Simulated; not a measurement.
# Sr4Fe2F2O6, PBE: a self-consistent calculation at fixed positions

Program: an electronic-structure code (development build), plane waves with its own PAW datasets. The cell is strained, with displaced atoms. It was generated, and needn't be a real material.

## Input

Lengths are in Å, energies in eV and positions fractional. Keys for the starting density, mixing and convergence are left out.

```yaml
crystal:
  lattice:
    - [3.977672, 0.087823, 0.117749]
    - [0.087823, 3.80384, -0.023683]
    - [0.401225, -0.0807, 13.594028]
  atoms:
    - { symbol: Sr, position: [0.241377, 0.253985, 0.121759] }
    - { symbol: Sr, position: [0.748723, 0.751267, 0.867904] }
    - { symbol: Sr, position: [0.26447, 0.240264, 0.395167] }
    - { symbol: Sr, position: [0.751169, 0.763489, 0.606827] }
    - { symbol: Fe, position: [0.742044, 0.727298, 0.271288] }
    - { symbol: Fe, position: [0.253309, 0.242691, 0.726318] }
    - { symbol: F, position: [0.757964, 0.730323, 0.075097] }
    - { symbol: F, position: [0.25237, 0.248238, 0.925664] }
    - { symbol: O, position: [0.256976, 0.723675, 0.245282] }
    - { symbol: O, position: [0.73673, 0.254067, 0.244173] }
    - { symbol: O, position: [0.725476, 0.259541, 0.757806] }
    - { symbol: O, position: [0.251747, 0.739155, 0.756418] }
    - { symbol: O, position: [0.746612, 0.754638, 0.422877] }
    - { symbol: O, position: [0.252403, 0.237824, 0.590393] }
kpoints:
  mp_grid: { grid: [5, 5, 2], shift: [0.5, 0.5, 0.5] }
magnetization:
  spin_polarized: false
scf:
  occupations: { method: fermi_dirac }
  lower_state_search: "off"
hamiltonian:
  pseudopotentials: { kind: paw }
  xc: pbe
basis:
  ecutwfc: 420
```

## Result

- Free energy: -28171.5978 eV per cell, -2012.2570 eV per atom (its zero depends on the PAW datasets)
- Energy extrapolated to zero smearing: -28171.4194 eV per cell
- Valence electrons: 122
- k-points at the start of the run: 25
- Spin: not polarised

Electrons near each atom are the smooth valence density's integral over a sphere (radii in Å: Sr 1.40, Fe 1.40, F 0.96, O 0.95). The spheres may overlap, only waves up to 11 Å⁻¹ are summed, and the values aren't ionic charges.

| Atom | Electrons |
|---|---|
| Sr 1 | 8.05 |
| Sr 2 | 8.11 |
| Sr 3 | 8.04 |
| Sr 4 | 8.06 |
| Fe 5 | 16.16 |
| Fe 6 | 16.39 |
| F 7 | 6.67 |
| F 8 | 6.67 |
| O 9 | 5.64 |
| O 10 | 5.67 |
| O 11 | 5.66 |
| O 12 | 5.68 |
| O 13 | 5.57 |
| O 14 | 5.63 |

Long-wave Fourier components of the smooth valence density, as its integral over the cell times exp(-iG·r), in electrons:

| h k l | d, Å | Re | Im |
|---|---|---|---|
| 0 0 1 | 13.575 | -3.11 | 0.88 |
| 0 0 2 | 6.788 | -34.1 | -0.71 |
| 0 0 3 | 4.525 | 6.41 | -0.81 |
| 1 0 0 | 3.969 | -2.64 | -0.02 |
| 1 0 1 | 3.872 | 21.0 | -0.13 |
| 0 1 0 | 3.801 | -2.21 | -0.18 |
| 1 0 -1 | 3.750 | -18.9 | -0.32 |
| 0 1 -1 | 3.674 | -21.4 | -3.76 |
| 0 1 1 | 3.647 | 18.0 | 2.97 |
| 1 0 2 | 3.519 | -4.05 | -1.51 |
| 0 0 4 | 3.394 | 11.0 | -0.07 |
| 1 0 -2 | 3.341 | 8.20 | 1.13 |
| 0 1 -2 | 3.336 | 8.66 | 0.04 |
| 0 1 2 | 3.296 | -3.33 | -0.27 |

This state isn't known to be the ground state.
